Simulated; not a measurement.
# Cd8I15Br, r2SCAN: a self-consistent calculation at fixed positions

Program: an electronic-structure code (development build), plane waves with its own PAW datasets. The cell is a crystal's, with a point defect. It was generated, and needn't be a real material.

## Input

Lengths are in Å, energies in eV and positions fractional. Keys for the starting density, mixing and convergence are left out.

```yaml
crystal:
  lattice:
    - [6.450599, 3.599861, 0.003586]
    - [-4.264189, 7.137004, -0.069607]
    - [0.061885, -0.093838, 13.957215]
  atoms:
    - { symbol: Cd, position: [0.171765, 0.257783, 0.995546] }
    - { symbol: Cd, position: [0.164661, 0.741935, 0.99775] }
    - { symbol: Cd, position: [0.668636, 0.99692, 0.007587] }
    - { symbol: Cd, position: [0.650337, 0.479867, 0.008284] }
    - { symbol: Cd, position: [0.34343, 0.993738, 0.501019] }
    - { symbol: Cd, position: [0.342632, 0.511619, 0.492643] }
    - { symbol: Cd, position: [0.832544, 0.24522, 0.502568] }
    - { symbol: Cd, position: [0.825702, 0.758521, 0.503171] }
    - { symbol: I, position: [0.166741, 0.243457, 0.377811] }
    - { symbol: I, position: [0.163677, 0.748723, 0.365238] }
    - { symbol: I, position: [0.671639, 0.997628, 0.382732] }
    - { symbol: I, position: [0.669459, 0.515425, 0.376616] }
    - { symbol: I, position: [0.327827, 0.010562, 0.87493] }
    - { symbol: I, position: [0.339765, 0.503469, 0.872008] }
    - { symbol: I, position: [0.830642, 0.243174, 0.881258] }
    - { symbol: I, position: [0.832443, 0.757933, 0.874239] }
    - { symbol: I, position: [0.006012, 0.000152, 0.629829] }
    - { symbol: I, position: [0.005485, 0.509169, 0.613003] }
    - { symbol: Br, position: [0.474146, 0.236021, 0.626723] }
    - { symbol: I, position: [0.51288, 0.75615, 0.620068] }
    - { symbol: I, position: [0.001141, 0.004262, 0.124205] }
    - { symbol: I, position: [0.986619, 0.503678, 0.12325] }
    - { symbol: I, position: [0.494775, 0.260278, 0.121707] }
    - { symbol: I, position: [0.511433, 0.744574, 0.125767] }
kpoints:
  mp_grid: { grid: [3, 2, 2], shift: [0.0, 0.0, 0.0] }
magnetization:
  spin_polarized: false
scf:
  occupations: { method: fermi_dirac, width: 0.03 }
  lower_state_search: "off"
hamiltonian:
  pseudopotentials: { kind: paw }
  xc: r2scan
total_charge: 1
basis:
  ecutwfc: 500
```

## Result

- Free energy: -181881.3559 eV per cell, -7578.3898 eV per atom (its zero depends on the PAW datasets)
- Energy extrapolated to zero smearing: -181881.3337 eV per cell
- Valence electrons: 421
- k-points at the start of the run: 8
- Spin: not polarised

Electrons near each atom are the smooth valence density's integral over a sphere (radii in Å: Cd 1.40, I 1.40, Br 1.40). The spheres may overlap, only waves up to 11 Å⁻¹ are summed, and the values aren't ionic charges.

| Atom | Electrons |
|---|---|
| Cd 1 | 18.56 |
| Cd 2 | 18.52 |
| Cd 3 | 18.55 |
| Cd 4 | 18.63 |
| Cd 5 | 18.53 |
| Cd 6 | 18.52 |
| Cd 7 | 18.50 |
| Cd 8 | 18.62 |
| I 9 | 15.07 |
| I 10 | 15.07 |
| I 11 | 15.11 |
| I 12 | 15.09 |
| I 13 | 15.07 |
| I 14 | 15.07 |
| I 15 | 15.08 |
| I 16 | 15.06 |
| I 17 | 15.07 |
| I 18 | 15.08 |
| Br 19 | 6.02 |
| I 20 | 15.11 |
| I 21 | 15.07 |
| I 22 | 15.08 |
| I 23 | 15.13 |
| I 24 | 15.09 |

Long-wave Fourier components of the smooth valence density, as its integral over the cell times exp(-iG·r), in electrons:

| h k l | d, Å | Re | Im |
|---|---|---|---|
| 0 0 1 | 13.956 | 6.49 | -8.57 |
| 0 1 0 | 8.309 | 1.56 | 11.4 |
| 1 0 0 | 7.384 | 5.49 | 2.22 |
| 0 1 -1 | 7.192 | 0.54 | -18.0 |
| 0 1 1 | 7.089 | -7.97 | -8.34 |
| 0 0 2 | 6.978 | 150 | 7.26 |
| 1 0 1 | 6.528 | -3.14 | 5.07 |
| 1 0 -1 | 6.525 | -8.21 | -8.15 |
| 1 -1 0 | 5.602 | 7.01 | 11.1 |
| 1 1 0 | 5.440 | 0.60 | -5.17 |
| 0 1 -2 | 5.387 | -10.4 | -3.06 |
| 0 1 2 | 5.301 | 7.39 | -2.73 |
| 1 -1 1 | 5.220 | -4.03 | -9.31 |
| 1 -1 -1 | 5.178 | 7.63 | -10.3 |

This state isn't known to be the ground state.
